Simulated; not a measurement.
# BeGa17N18, PBE: a self-consistent calculation at fixed positions

Program: an electronic-structure code (development build), plane waves with its own PAW datasets. The cell is a crystal's, with a point defect. It was generated, and needn't be a real material.

## Input

Lengths are in Å, energies in eV and positions fractional. Keys for the starting density, mixing and convergence are left out.

```yaml
crystal:
  lattice:
    - [9.63379802, 0.0, 0.0]
    - [-4.81689901, 8.34311382, 0.0]
    - [0.0, 0.0, 5.1861946]
  atoms:
    - { symbol: Be, position: [0.111111111, 0.888888889, 0.0] }
    - { symbol: Ga, position: [0.111111111, 0.222222222, 0.0] }
    - { symbol: Ga, position: [0.111111111, 0.555555556, 0.0] }
    - { symbol: Ga, position: [0.444444444, 0.888888889, 0.0] }
    - { symbol: Ga, position: [0.444444444, 0.222222222, 0.0] }
    - { symbol: Ga, position: [0.444444444, 0.555555556, 0.0] }
    - { symbol: Ga, position: [0.777777778, 0.888888889, 0.0] }
    - { symbol: Ga, position: [0.777777778, 0.222222222, 0.0] }
    - { symbol: Ga, position: [0.777777778, 0.555555556, 0.0] }
    - { symbol: Ga, position: [0.222222222, 0.777777778, 0.5] }
    - { symbol: Ga, position: [0.222222222, 0.111111111, 0.5] }
    - { symbol: Ga, position: [0.222222222, 0.444444444, 0.5] }
    - { symbol: Ga, position: [0.555555556, 0.777777778, 0.5] }
    - { symbol: Ga, position: [0.555555556, 0.111111111, 0.5] }
    - { symbol: Ga, position: [0.555555556, 0.444444444, 0.5] }
    - { symbol: Ga, position: [0.888888889, 0.777777778, 0.5] }
    - { symbol: Ga, position: [0.888888889, 0.111111111, 0.5] }
    - { symbol: Ga, position: [0.888888889, 0.444444444, 0.5] }
    - { symbol: "N", position: [0.111111111, 0.888888889, 0.384081038], spin: 0.25 }
    - { symbol: "N", position: [0.111111111, 0.222222222, 0.379] }
    - { symbol: "N", position: [0.111111111, 0.555555556, 0.379] }
    - { symbol: "N", position: [0.444444444, 0.888888889, 0.379] }
    - { symbol: "N", position: [0.444444444, 0.222222222, 0.379] }
    - { symbol: "N", position: [0.444444444, 0.555555556, 0.379] }
    - { symbol: "N", position: [0.777777778, 0.888888889, 0.379] }
    - { symbol: "N", position: [0.777777778, 0.222222222, 0.379] }
    - { symbol: "N", position: [0.777777778, 0.555555556, 0.379] }
    - { symbol: "N", position: [0.223718083, 0.776281917, 0.877371008], spin: 0.25 }
    - { symbol: "N", position: [0.223718083, 0.114102832, 0.877371008], spin: 0.25 }
    - { symbol: "N", position: [0.222222222, 0.444444444, 0.879] }
    - { symbol: "N", position: [0.555555556, 0.777777778, 0.879] }
    - { symbol: "N", position: [0.555555556, 0.111111111, 0.879] }
    - { symbol: "N", position: [0.555555556, 0.444444444, 0.879] }
    - { symbol: "N", position: [0.885897168, 0.776281917, 0.877371008], spin: 0.25 }
    - { symbol: "N", position: [0.888888889, 0.111111111, 0.879] }
    - { symbol: "N", position: [0.888888889, 0.444444444, 0.879] }
kpoints:
  mp_grid: { grid: [2, 2, 4], shift: [0.0, 0.0, 0.5] }
magnetization:
  spin_polarized: true
scf:
  occupations: { method: fermi_dirac }
hamiltonian:
  pseudopotentials: { kind: paw }
  xc: pbe
basis:
  ecutwfc: 420
```

## Result

- Free energy: -71330.7324 eV per cell, -1981.4092 eV per atom (its zero depends on the PAW datasets)
- Energy extrapolated to zero smearing: -71330.6356 eV per cell
- Valence electrons: 313
- k-points at the start of the run: 4
- Spin: collinear, with every site's spin moment under 0.01 μB

Electrons near each atom are the smooth valence density's integral over a sphere (radii in Å: Be 1.31, Ga 1.40, N 1.02). The spheres may overlap, only waves up to 11 Å⁻¹ are summed, and the values aren't ionic charges.

| Atom | Electrons |
|---|---|
| Be 1 | 1.97 |
| Ga 2 | 12.90 |
| Ga 3 | 12.90 |
| Ga 4 | 12.90 |
| Ga 5 | 12.91 |
| Ga 6 | 12.89 |
| Ga 7 | 12.90 |
| Ga 8 | 12.89 |
| Ga 9 | 12.91 |
| Ga 10 | 12.91 |
| Ga 11 | 12.91 |
| Ga 12 | 12.91 |
| Ga 13 | 12.91 |
| Ga 14 | 12.91 |
| Ga 15 | 12.91 |
| Ga 16 | 12.91 |
| Ga 17 | 12.91 |
| Ga 18 | 12.91 |
| N 19 | 4.91 |
| N 20 | 4.98 |
| N 21 | 4.98 |
| N 22 | 4.98 |
| N 23 | 4.98 |
| N 24 | 4.99 |
| N 25 | 4.98 |
| N 26 | 4.99 |
| N 27 | 4.98 |
| N 28 | 4.92 |
| N 29 | 4.92 |
| N 30 | 4.98 |
| N 31 | 4.98 |
| N 32 | 4.99 |
| N 33 | 4.98 |
| N 34 | 4.92 |
| N 35 | 4.99 |
| N 36 | 4.99 |

Long-wave Fourier components of the smooth valence density, as its integral over the cell times exp(-iG·r), in electrons:

| h k l | d, Å | Re | Im |
|---|---|---|---|
| 1 0 0 | 8.343 | -8.17 | 6.77 |
| 1 -1 0 | 8.343 | -1.78 | 10.5 |
| 0 1 0 | 8.343 | -8.17 | -6.77 |
| 0 0 1 | 5.186 | -10.0 | 0.25 |
| 2 -1 0 | 4.817 | 4.98 | 8.63 |
| 1 1 0 | 4.817 | -9.97 | 0.00 |
| 1 -2 0 | 4.817 | 4.98 | 8.63 |
| 0 1 1 | 4.405 | -7.61 | -6.26 |
| 0 1 -1 | 4.405 | -7.44 | -6.30 |
| 1 0 1 | 4.405 | -7.44 | 6.30 |
| 1 0 -1 | 4.405 | -7.61 | 6.26 |
| 1 -1 1 | 4.405 | -1.61 | 9.72 |
| 1 -1 -1 | 4.405 | -1.74 | 9.60 |
| 2 0 0 | 4.172 | -1.89 | 9.47 |

This state isn't known to be the ground state.
